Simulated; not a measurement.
# Cs2Ga2Cu2S6, a composed functional: a self-consistent calculation at fixed positions

Program: an electronic-structure code (development build), plane waves with its own PAW datasets. The cell is a known structure type with other elements put in, at an estimated volume. It was generated, and needn't be a real material.

## Input

Lengths are in Å, energies in eV and positions fractional. Keys for the starting density, mixing and convergence are left out.

```yaml
crystal:
  lattice:
    - [3.921269, 0.0, 0.0]
    - [1.960635, -7.437245, 0.0]
    - [0.0, 0.0, -10.123221]
  atoms:
    - { symbol: Cs, position: [0.74058, 0.51884, 0.75] }
    - { symbol: Cs, position: [0.25942, 0.48116, 0.25] }
    - { symbol: Ga, position: [0.0, 0.0, 0.0] }
    - { symbol: Ga, position: [0.0, 0.0, 0.5] }
    - { symbol: Cu, position: [0.46459, 0.07082, 0.75] }
    - { symbol: Cu, position: [0.53541, 0.92918, 0.25] }
    - { symbol: S, position: [0.05358, 0.89284, 0.75] }
    - { symbol: S, position: [0.94642, 0.10716, 0.25] }
    - { symbol: S, position: [0.38467, 0.23066, 0.94237] }
    - { symbol: S, position: [0.61533, 0.76934, 0.44237] }
    - { symbol: S, position: [0.61533, 0.76934, 0.05763] }
    - { symbol: S, position: [0.38467, 0.23066, 0.55763] }
kpoints:
  mp_grid: { grid: [5, 3, 2], shift: [0.5, 0.5, 0.5] }
magnetization:
  spin_polarized: false
scf:
  occupations: { method: methfessel_paxton, width: 0.0375 }
  lower_state_search: "off"
hamiltonian:
  pseudopotentials: { kind: paw }
  xc: { exchange: r2scan, correlation: pbe }
basis:
  ecutwfc: 500
```

## Result

- Free energy: -37654.1819 eV per cell, -3137.8485 eV per atom (its zero depends on the PAW datasets)
- Energy extrapolated to zero smearing: -37654.1817 eV per cell
- Valence electrons: 118
- k-points at the start of the run: 8
- Spin: not polarised

Electrons near each atom are the smooth valence density's integral over a sphere (radii in Å: Cs 1.40, Ga 1.40, Cu 1.40, S 1.32). The spheres may overlap, only waves up to 11 Å⁻¹ are summed, and the values aren't ionic charges.

| Atom | Electrons |
|---|---|
| Cs 1 | 6.71 |
| Cs 2 | 6.71 |
| Ga 3 | 11.59 |
| Ga 4 | 11.59 |
| Cu 5 | 18.69 |
| Cu 6 | 18.69 |
| S 7 | 5.33 |
| S 8 | 5.33 |
| S 9 | 5.27 |
| S 10 | 5.27 |
| S 11 | 5.27 |
| S 12 | 5.27 |

Long-wave Fourier components of the smooth valence density, as its integral over the cell times exp(-iG·r), in electrons:

| h k l | d, Å | Re | Im |
|---|---|---|---|
| 0 1 0 | 7.437 | 52.9 | 0.00 |
| 0 1 1 | 5.994 | 14.4 | 0.00 |
| 0 1 -1 | 5.994 | -14.4 | 0.00 |
| 0 0 2 | 5.062 | -19.1 | 0.00 |
| 0 1 2 | 4.184 | -3.76 | 0.00 |
| 0 1 -2 | 4.184 | -3.76 | 0.00 |
| 1 0 0 | 3.792 | -15.7 | 0.00 |
| 1 1 0 | 3.792 | -15.7 | 0.00 |
| 0 2 0 | 3.719 | 35.5 | 0.00 |
| 1 0 1 | 3.551 | 4.28 | 0.00 |
| 1 0 -1 | 3.551 | -4.28 | 0.00 |
| 1 1 1 | 3.551 | -4.28 | 0.00 |
| 1 1 -1 | 3.551 | 4.28 | 0.00 |
| 0 2 1 | 3.491 | 20.5 | 0.00 |

This state isn't known to be the ground state.
